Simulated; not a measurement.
# Be8Si2, r2SCAN: a self-consistent calculation at fixed positions

Program: an electronic-structure code (development build), plane waves with its own PAW datasets. The cell is a known structure type with other elements put in, at an estimated volume. It was generated, and needn't be a real material.

## Input

Lengths are in Å, energies in eV and positions fractional. Keys for the starting density, mixing and convergence are left out.

```yaml
crystal:
  lattice:
    - [3.652271, 0.0, 0.0]
    - [0.0, 3.652271, 0.0]
    - [0.0, 0.0, 7.642775]
  atoms:
    - { symbol: Be, position: [0.0, 0.0, 0.0] }
    - { symbol: Be, position: [0.5, 0.5, 0.0] }
    - { symbol: Be, position: [0.0, 0.5, 0.481] }
    - { symbol: Be, position: [0.5, 0.0, 0.519] }
    - { symbol: Si, position: [0.0, 0.5, 0.169] }
    - { symbol: Si, position: [0.5, 0.0, 0.831] }
    - { symbol: Be, position: [0.0, 0.0, 0.304] }
    - { symbol: Be, position: [0.5, 0.5, 0.304] }
    - { symbol: Be, position: [0.5, 0.5, 0.696] }
    - { symbol: Be, position: [0.0, 0.0, 0.696] }
kpoints:
  mp_grid: { grid: [5, 5, 3], shift: [0.0, 0.0, 0.0] }
magnetization:
  spin_polarized: false
scf:
  occupations: { method: cold, width: 0.0204 }
  lower_state_search: "off"
hamiltonian:
  pseudopotentials: { kind: paw }
  xc: r2scan
basis:
  ecutwfc: 500
```

## Result

- Free energy: -2020.3297 eV per cell, -202.0330 eV per atom (its zero depends on the PAW datasets)
- Energy extrapolated to zero smearing: -2020.3294 eV per cell
- Valence electrons: 24
- k-points at the start of the run: 12
- Spin: not polarised

Electrons near each atom are the smooth valence density's integral over a sphere (radii in Å: Be 1.31, Si 1.40). The spheres may overlap, only waves up to 11 Å⁻¹ are summed, and the values aren't ionic charges.

| Atom | Electrons |
|---|---|
| Be 1 | 2.31 |
| Be 2 | 2.31 |
| Be 3 | 2.00 |
| Be 4 | 2.00 |
| Si 5 | 4.16 |
| Si 6 | 4.16 |
| Be 7 | 2.30 |
| Be 8 | 2.30 |
| Be 9 | 2.30 |
| Be 10 | 2.30 |

Long-wave Fourier components of the smooth valence density, as its integral over the cell times exp(-iG·r), in electrons:

| h k l | d, Å | Re | Im |
|---|---|---|---|
| 0 0 1 | 7.643 | 1.07 | 0.00 |
| 0 0 2 | 3.821 | -1.23 | 0.00 |
| 0 1 1 | 3.295 | 0.00 | 2.67 |
| 0 1 -1 | 3.295 | 0.00 | -2.67 |
| 1 0 1 | 3.295 | 0.00 | -2.67 |
| 1 0 -1 | 3.295 | 0.00 | 2.67 |
| 0 1 2 | 2.640 | 0.00 | 1.05 |
| 0 1 -2 | 2.640 | 0.00 | -1.05 |
| 1 0 2 | 2.640 | 0.00 | -1.05 |
| 1 0 -2 | 2.640 | 0.00 | 1.05 |
| 1 1 0 | 2.583 | 0.26 | 0.00 |
| 1 -1 0 | 2.583 | 0.26 | 0.00 |
| 0 0 3 | 2.548 | -0.16 | 0.00 |
| 1 1 1 | 2.447 | 0.29 | 0.00 |

This state isn't known to be the ground state.
